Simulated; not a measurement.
# O6KClAs4, r2SCAN: a self-consistent calculation at fixed positions

Program: an electronic-structure code (development build), plane waves with its own PAW datasets. The cell is disordered. It was generated, and needn't be a real material.

## Input

Lengths are in Å, energies in eV and positions fractional. Keys for the starting density, mixing and convergence are left out.

```yaml
crystal:
  lattice:
    - [6.894982, -0.14077, -0.00665]
    - [-0.398326, 6.406394, -0.174843]
    - [-0.3771, -0.200127, 5.261884]
  atoms:
    - { symbol: O, position: [0.516124, 0.980042, 0.67341] }
    - { symbol: O, position: [0.684356, 0.998957, 0.018455] }
    - { symbol: O, position: [0.569762, 0.846503, 0.319909] }
    - { symbol: O, position: [0.060312, 0.567641, 0.124992] }
    - { symbol: O, position: [0.854837, 0.728309, 0.343909] }
    - { symbol: O, position: [0.339317, 0.874309, 0.985092] }
    - { symbol: K, position: [0.522393, 0.363865, 0.319729] }
    - { symbol: Cl, position: [0.259511, 0.178534, 0.777363] }
    - { symbol: As, position: [0.870453, 0.069591, 0.630284] }
    - { symbol: As, position: [0.03837, 0.040111, 0.148796] }
    - { symbol: As, position: [0.754526, 0.643233, 0.862803] }
    - { symbol: As, position: [0.066143, 0.497755, 0.585285] }
kpoints:
  mp_grid: { grid: [3, 3, 4], shift: [0.5, 0.0, 0.0] }
magnetization:
  spin_polarized: false
scf:
  occupations: { method: fermi_dirac }
  lower_state_search: "off"
hamiltonian:
  pseudopotentials: { kind: paw }
  xc: r2scan
basis:
  ecutwfc: 500
```

## Result

- Free energy: -25469.2239 eV per cell, -2122.4353 eV per atom (its zero depends on the PAW datasets)
- Energy extrapolated to zero smearing: -25469.0750 eV per cell
- Valence electrons: 112
- k-points at the start of the run: 19
- Spin: not polarised

Electrons near each atom are the smooth valence density's integral over a sphere (radii in Å: O 0.95, K 1.40, Cl 1.28, As 1.40). The spheres may overlap, only waves up to 11 Å⁻¹ are summed, and the values aren't ionic charges.

| Atom | Electrons |
|---|---|
| O 1 | 5.24 |
| O 2 | 5.29 |
| O 3 | 5.18 |
| O 4 | 5.29 |
| O 5 | 5.31 |
| O 6 | 5.22 |
| K 7 | 7.79 |
| Cl 8 | 6.11 |
| As 9 | 13.49 |
| As 10 | 13.40 |
| As 11 | 13.38 |
| As 12 | 13.45 |

Long-wave Fourier components of the smooth valence density, as its integral over the cell times exp(-iG·r), in electrons:

| h k l | d, Å | Re | Im |
|---|---|---|---|
| 1 0 0 | 6.853 | 19.9 | 15.3 |
| 0 1 0 | 6.385 | 13.4 | 7.58 |
| 0 0 1 | 5.254 | 1.05 | 5.68 |
| 1 -1 0 | 4.889 | 7.64 | 6.99 |
| 1 1 0 | 4.481 | -17.4 | 1.91 |
| 1 0 -1 | 4.334 | 0.93 | -3.19 |
| 0 1 -1 | 4.197 | 6.11 | 11.0 |
| 1 0 1 | 4.023 | -8.82 | 0.14 |
| 0 1 1 | 3.930 | 11.7 | 7.52 |
| 1 1 -1 | 3.586 | -1.63 | 0.63 |
| 1 -1 -1 | 3.586 | 14.0 | -4.06 |
| 1 -1 1 | 3.572 | 2.19 | -18.3 |
| 2 0 0 | 3.426 | 11.4 | -4.91 |
| 1 1 1 | 3.257 | 5.98 | -26.2 |

This state isn't known to be the ground state.
